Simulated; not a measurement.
# Se4TiPt, r2SCAN with spin-orbit coupling: a self-consistent calculation at fixed positions

Program: an electronic-structure code (development build), plane waves with its own PAW datasets. The cell is a crystal's, with a point defect. It was generated, and needn't be a real material.

## Input

Lengths are in Å, energies in eV and positions fractional. Keys for the starting density, mixing and convergence are left out.

```yaml
crystal:
  lattice:
    - [5.890456, -0.101764, -0.051078]
    - [-0.061209, 3.664534, 0.142836]
    - [-0.051915, 0.241369, 6.149733]
  atoms:
    - { symbol: Se, position: [0.261529, 0.07306, 0.350948] }
    - { symbol: Se, position: [0.775039, 0.002645, 0.671935] }
    - { symbol: Ti, position: [0.014077, 0.018296, 0.002635] }
    - { symbol: Se, position: [0.267629, 0.513935, 0.801783] }
    - { symbol: Se, position: [0.776222, 0.505622, 0.211024] }
    - { symbol: Pt, position: [0.99117, 0.473454, 0.464406] }
kpoints:
  mp_grid: { grid: [3, 5, 3], shift: [0.5, 0.5, 0.5] }
magnetization:
  noncollinear: true
  spin_orbit: true
scf:
  occupations: { method: fermi_dirac }
hamiltonian:
  pseudopotentials: { kind: paw_fr }
  xc: r2scan
total_charge: 1
basis:
  ecutwfc: 500
```

## Result

- Free energy: -36926.5486 eV per cell, -6154.4248 eV per atom (its zero depends on the PAW datasets)
- Energy extrapolated to zero smearing: -36926.4971 eV per cell
- Valence electrons: 93
- k-points at the start of the run: 23
- Spin: spinor wavefunctions, with every site's spin moment under 0.01 μB

Electrons near each atom are the smooth valence density's integral over a sphere (radii in Å: Se 1.40, Ti 1.40, Pt 1.40). The spheres may overlap, only waves up to 11 Å⁻¹ are summed, and the values aren't ionic charges.

| Atom | Electrons |
|---|---|
| Se 1 | 14.95 |
| Se 2 | 14.97 |
| Ti 3 | 10.76 |
| Se 4 | 14.86 |
| Se 5 | 15.79 |
| Pt 6 | 17.57 |

Long-wave Fourier components of the smooth valence density, as its integral over the cell times exp(-iG·r), in electrons:

| h k l | d, Å | Re | Im |
|---|---|---|---|
| 0 0 1 | 6.135 | -12.2 | -2.81 |
| 1 0 0 | 5.887 | 27.5 | -0.30 |
| 1 0 -1 | 4.280 | -7.92 | 3.12 |
| 1 0 1 | 4.216 | -1.58 | -5.00 |
| 0 1 0 | 3.655 | -5.39 | -7.15 |
| 0 1 1 | 3.253 | -4.05 | 9.04 |
| 1 -1 0 | 3.152 | 0.85 | 2.23 |
| 0 0 2 | 3.068 | -10.7 | 7.35 |
| 1 1 0 | 3.060 | -7.31 | -2.56 |
| 0 1 -1 | 3.038 | 5.26 | -0.09 |
| 2 0 0 | 2.944 | -23.8 | 10.6 |
| 1 -1 -1 | 2.893 | 50.8 | -1.10 |
| 1 1 1 | 2.803 | -17.7 | 14.0 |
| 1 0 -2 | 2.737 | -14.6 | -4.14 |

This state isn't known to be the ground state.
